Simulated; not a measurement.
# Cu2La2Se2O2, r2SCAN +U: a self-consistent calculation at fixed positions

Program: an electronic-structure code (development build), plane waves with its own PAW datasets. The cell is strained, with displaced atoms. It was generated, and needn't be a real material.

## Input

Lengths are in Å, energies in eV and positions fractional. Keys for the starting density, mixing and convergence are left out.

```yaml
crystal:
  lattice:
    - [3.915448, 0.032413, 0.058027]
    - [0.032413, 4.059426, 0.021599]
    - [0.125518, 0.046721, 9.18479]
  atoms:
    - { symbol: Cu, position: [0.269456, 0.694288, 0.504672] }
    - { symbol: Cu, position: [0.776195, 0.229392, 0.496741] }
    - { symbol: La, position: [0.27593, 0.175732, 0.135958] }
    - { symbol: La, position: [0.728922, 0.774117, 0.855645] }
    - { symbol: Se, position: [0.29643, 0.279788, 0.649665] }
    - { symbol: Se, position: [0.750023, 0.719584, 0.312937] }
    - { symbol: O, position: [0.209411, 0.783282, 0.971753] }
    - { symbol: O, position: [0.748352, 0.316162, 0.9991] }
kpoints:
  mp_grid: { grid: [5, 5, 2], shift: [0.5, 0.0, 0.5] }
magnetization:
  spin_polarized: false
scf:
  occupations: { method: fermi_dirac }
hamiltonian:
  pseudopotentials: { kind: paw }
  xc: r2scan
  hubbard:
    projectors: all-electron-ortho-atomic
    sites: [{ species: Cu, l: d, u_eff: 1.41 }]
basis:
  ecutwfc: 500
```

## Result

- Free energy: -37896.1842 eV per cell, -4737.0230 eV per atom (its zero depends on the PAW datasets)
- Energy extrapolated to zero smearing: -37896.1842 eV per cell
- Valence electrons: 104
- k-points at the start of the run: 25
- Spin: not polarised

Electrons near each atom are the smooth valence density's integral over a sphere (radii in Å: Cu 1.40, La 1.40, Se 1.40, O 0.95). The spheres may overlap, only waves up to 11 Å⁻¹ are summed, and the values aren't ionic charges.

| Atom | Electrons |
|---|---|
| Cu 1 | 18.71 |
| Cu 2 | 18.56 |
| La 3 | 8.28 |
| La 4 | 8.37 |
| Se 5 | 15.40 |
| Se 6 | 15.18 |
| O 7 | 5.80 |
| O 8 | 5.74 |

Eigenvalues of the Hubbard occupation matrices (for one spin):

- Cu 1 3d: 0.97 0.98 0.99 0.99 0.99
- Cu 2 3d: 0.98 0.98 0.99 0.99 0.99

Long-wave Fourier components of the smooth valence density, as its integral over the cell times exp(-iG·r), in electrons:

| h k l | d, Å | Re | Im |
|---|---|---|---|
| 0 0 1 | 9.182 | -27.7 | -0.20 |
| 0 0 2 | 4.591 | 28.0 | -1.70 |
| 0 1 0 | 4.059 | -5.73 | 0.06 |
| 1 0 0 | 3.914 | -3.41 | 0.68 |
| 0 1 1 | 3.726 | 18.2 | 2.76 |
| 0 1 -1 | 3.699 | -4.71 | 4.57 |
| 1 0 1 | 3.638 | 15.9 | -0.32 |
| 1 0 -1 | 3.564 | -12.6 | 4.92 |
| 0 0 3 | 3.061 | -7.25 | 10.0 |
| 0 1 2 | 3.056 | -28.3 | -5.70 |
| 0 1 -2 | 3.026 | 23.2 | -5.53 |
| 1 0 2 | 3.021 | -22.8 | -0.85 |
| 1 0 -2 | 2.938 | 27.7 | -8.14 |
| 1 1 0 | 2.840 | 9.78 | 3.04 |

This state isn't known to be the ground state.
